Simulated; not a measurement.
# Pr2Mo2Sb6, a composed functional: a self-consistent calculation at fixed positions

Program: an electronic-structure code (development build), plane waves with its own PAW datasets. The cell is a known structure type with other elements put in, at an estimated volume. It was generated, and needn't be a real material.

## Input

Lengths are in Å, energies in eV and positions fractional. Keys for the starting density, mixing and convergence are left out.

```yaml
crystal:
  lattice:
    - [3.365879, 5.829872, 0.0]
    - [-3.365879, 5.829872, 0.0]
    - [0.0, 0.0, 6.251999]
  atoms:
    - { symbol: Pr, position: [0.3333, 0.3334, 0.75] }
    - { symbol: Pr, position: [0.6666, 0.6667, 0.25] }
    - { symbol: Mo, position: [0.0, 0.0, 0.0] }
    - { symbol: Mo, position: [0.0, 0.0, 0.5] }
    - { symbol: Sb, position: [0.19335, 0.19335, 0.25] }
    - { symbol: Sb, position: [0.80665, 0.3867, 0.75] }
    - { symbol: Sb, position: [0.6133, 0.19335, 0.25] }
    - { symbol: Sb, position: [0.80665, 0.80665, 0.75] }
    - { symbol: Sb, position: [0.19335, 0.6133, 0.25] }
    - { symbol: Sb, position: [0.3867, 0.80665, 0.75] }
kpoints:
  mp_grid: { grid: [3, 3, 3], shift: [0.0, 0.0, 0.5] }
magnetization:
  spin_polarized: false
scf:
  occupations: { method: fermi_dirac, width: 0.0406 }
  lower_state_search: "off"
hamiltonian:
  pseudopotentials: { kind: paw }
  xc: { exchange: b88, correlation: pbe }
basis:
  ecutwfc: 420
```

## Result

- Free energy: -62893.5531 eV per cell, -6289.3553 eV per atom (its zero depends on the PAW datasets)
- Energy extrapolated to zero smearing: -62893.4311 eV per cell
- Valence electrons: 144
- k-points at the start of the run: 8
- Spin: not polarised

Electrons near each atom are the smooth valence density's integral over a sphere (radii in Å: Pr 1.40, Mo 1.40, Sb 1.40). The spheres may overlap, only waves up to 11 Å⁻¹ are summed, and the values aren't ionic charges.

| Atom | Electrons |
|---|---|
| Pr 1 | 10.40 |
| Pr 2 | 10.40 |
| Mo 3 | 12.71 |
| Mo 4 | 12.71 |
| Sb 5 | 13.30 |
| Sb 6 | 13.30 |
| Sb 7 | 13.30 |
| Sb 8 | 13.30 |
| Sb 9 | 13.30 |
| Sb 10 | 13.30 |

Long-wave Fourier components of the smooth valence density, as its integral over the cell times exp(-iG·r), in electrons:

| h k l | d, Å | Re | Im |
|---|---|---|---|
| 0 1 0 | 5.830 | 12.1 | 0.00 |
| 1 0 0 | 5.830 | 12.1 | 0.00 |
| 1 1 0 | 5.830 | 12.1 | 0.00 |
| 0 1 1 | 4.264 | -13.2 | 0.00 |
| 0 1 -1 | 4.264 | 13.2 | 0.00 |
| 1 0 1 | 4.264 | -13.2 | 0.00 |
| 1 0 -1 | 4.264 | 13.2 | 0.00 |
| 1 1 1 | 4.264 | 13.2 | 0.00 |
| 1 1 -1 | 4.264 | -13.2 | 0.00 |
| 1 -1 0 | 3.366 | 15.6 | 0.01 |
| 1 2 0 | 3.366 | 15.6 | 0.00 |
| 2 1 0 | 3.366 | 15.6 | 0.00 |
| 0 0 2 | 3.126 | -50.8 | 0.00 |
| 0 2 0 | 2.915 | -14.1 | 0.00 |

This state isn't known to be the ground state.
